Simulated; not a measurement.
# Cs4Te6, PBE: a self-consistent calculation at fixed positions

Program: an electronic-structure code (development build), plane waves with its own PAW datasets. The cell is a known structure type with other elements put in, then strained and with its atoms displaced. It was generated, and needn't be a real material.

## Input

Lengths are in Å, energies in eV and positions fractional. Keys for the starting density, mixing and convergence are left out.

```yaml
crystal:
  lattice:
    - [3.95216, 5.716667, 0.061334]
    - [4.098956, -5.81982, -0.059908]
    - [-0.001473, -0.088035, -8.540631]
  atoms:
    - { symbol: Cs, position: [0.582413, 0.420847, 0.328778] }
    - { symbol: Cs, position: [0.43324, 0.574667, 0.821549] }
    - { symbol: Cs, position: [0.107707, 0.898712, 0.049197] }
    - { symbol: Cs, position: [0.891327, 0.084264, 0.5275] }
    - { symbol: Te, position: [0.793722, 0.219949, 0.001023] }
    - { symbol: Te, position: [0.215132, 0.795137, 0.519424] }
    - { symbol: Te, position: [0.072392, 0.382456, 0.159157] }
    - { symbol: Te, position: [0.947118, 0.594766, 0.665303] }
    - { symbol: Te, position: [0.593257, 0.926313, 0.170272] }
    - { symbol: Te, position: [0.395173, 0.062634, 0.668884] }
kpoints:
  mp_grid: { grid: [3, 3, 2], shift: [0.5, 0.5, 0.5] }
magnetization:
  spin_polarized: false
scf:
  occupations: { method: fermi_dirac }
  lower_state_search: "off"
hamiltonian:
  pseudopotentials: { kind: paw }
  xc: pbe
basis:
  ecutwfc: 420
```

## Result

- Free energy: -64563.7328 eV per cell, -6456.3733 eV per atom (its zero depends on the PAW datasets)
- Energy extrapolated to zero smearing: -64563.7325 eV per cell
- Valence electrons: 132
- k-points at the start of the run: 9
- Spin: not polarised

Electrons near each atom are the smooth valence density's integral over a sphere (radii in Å: Cs 1.40, Te 1.40). The spheres may overlap, only waves up to 11 Å⁻¹ are summed, and the values aren't ionic charges.

| Atom | Electrons |
|---|---|
| Cs 1 | 6.70 |
| Cs 2 | 6.71 |
| Cs 3 | 6.72 |
| Cs 4 | 6.72 |
| Te 5 | 14.48 |
| Te 6 | 14.73 |
| Te 7 | 14.46 |
| Te 8 | 14.48 |
| Te 9 | 14.29 |
| Te 10 | 14.49 |

Long-wave Fourier components of the smooth valence density, as the integral over the cell of the density times exp(-iG·r), in electrons:

| h k l | d, Å | Re | Im |
|---|---|---|---|
| 0 0 1 | 8.539 | -0.05 | 1.08 |
| 0 1 0 | 6.681 | 9.53 | -0.55 |
| 1 0 0 | 6.523 | 8.44 | -2.00 |
| 1 -1 0 | 5.766 | -39.5 | 0.64 |
| 0 1 1 | 5.291 | -10.7 | -20.9 |
| 0 1 -1 | 5.233 | 7.67 | -18.3 |
| 1 0 -1 | 5.215 | -8.90 | 16.9 |
| 1 0 1 | 5.153 | 9.95 | 18.1 |
| 1 -1 -1 | 4.825 | -27.6 | 31.2 |
| 1 -1 1 | 4.733 | 28.7 | 24.4 |
| 0 0 2 | 4.270 | 2.77 | -41.5 |
| 1 1 0 | 4.025 | -3.59 | -3.39 |
| 1 1 -1 | 3.642 | 0.73 | -2.91 |
| 1 1 1 | 3.639 | -1.89 | -1.31 |

This state isn't known to be the ground state.
